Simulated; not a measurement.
# S2NiLi2, a composed functional: a self-consistent calculation at fixed positions

Program: an electronic-structure code (development build), plane waves with its own PAW datasets. The cell is a known structure type with other elements put in, at an estimated volume. It was generated, and needn't be a real material.

## Input

Lengths are in Å, energies in eV and positions fractional. Keys for the starting density, mixing and convergence are left out.

```yaml
crystal:
  lattice:
    - [0.0, 0.0, 2.8957529]
    - [3.9259724, -2.9156412, 1.44787694]
    - [3.9259724, 2.9156412, -1.44787694]
  atoms:
    - { symbol: S, position: [0.705, 0.795, 0.205], spin: 0.0 }
    - { symbol: S, position: [0.295, 0.205, 0.795], spin: 0.0 }
    - { symbol: Ni, position: [0.0, 0.0, 0.0], spin: 2.0 }
    - { symbol: Li, position: [0.5, 0.685, 0.685], spin: 0.0 }
    - { symbol: Li, position: [0.5, 0.315, 0.315], spin: 0.0 }
kpoints:
  mp_grid: { grid: [4, 2, 2], shift: [0, 0, 0] }
magnetization:
  spin_polarized: true
scf:
  occupations: { method: fermi_dirac }
hamiltonian:
  pseudopotentials: { kind: paw }
  xc: { exchange: pbe, correlation: pbe, exx: { coeff: 0.389 } }
basis:
  ecutwfc: 420
```

## Result

The hybrid ran on the mesh above. Its free energy and density were then corrected to a 7×4×4 mesh, by adding the change that a PBE run showed between the two meshes.

- Free energy: -8054.3083 eV per cell, -1610.8617 eV per atom (its zero depends on the PAW datasets)
- Valence electrons: 36
- k-points at the start of the run: 9
- Spin: collinear, with every site's spin moment under 0.01 μB

Electrons near each atom are the smooth valence density's integral over a sphere (radii in Å: S 1.32, Ni 1.38, Li 1.40). The spheres may overlap, only waves up to 11 Å⁻¹ are summed, and the values aren't ionic charges.

| Atom | Electrons |
|---|---|
| S 1 | 6.43 |
| S 2 | 6.43 |
| Ni 3 | 20.15 |
| Li 4 | 2.63 |
| Li 5 | 2.63 |

Long-wave Fourier components of the smooth valence density, as its integral over the cell times exp(-iG·r), in electrons:

| h k l | d, Å | Re | Im |
|---|---|---|---|
| 0 1 0 | 4.681 | 16.5 | 0.00 |
| 0 0 1 | 4.681 | 16.5 | 0.00 |
| 0 1 1 | 3.926 | 19.8 | 0.00 |
| 0 1 -1 | 2.916 | 12.7 | 0.00 |
| 1 0 -1 | 2.717 | 9.84 | 0.00 |
| 1 1 0 | 2.717 | 9.84 | 0.00 |
| 1 0 0 | 2.594 | 8.30 | 0.00 |
| 1 1 -1 | 2.594 | 8.30 | 0.00 |
| 0 1 2 | 2.388 | 15.9 | 0.00 |
| 0 2 1 | 2.388 | 15.9 | 0.00 |
| 0 2 0 | 2.341 | 7.18 | 0.00 |
| 0 0 2 | 2.341 | 7.18 | 0.00 |
| 1 -1 -1 | 2.164 | 12.8 | 0.00 |
| 1 0 -2 | 2.164 | 12.8 | 0.00 |

This state isn't known to be the ground state.
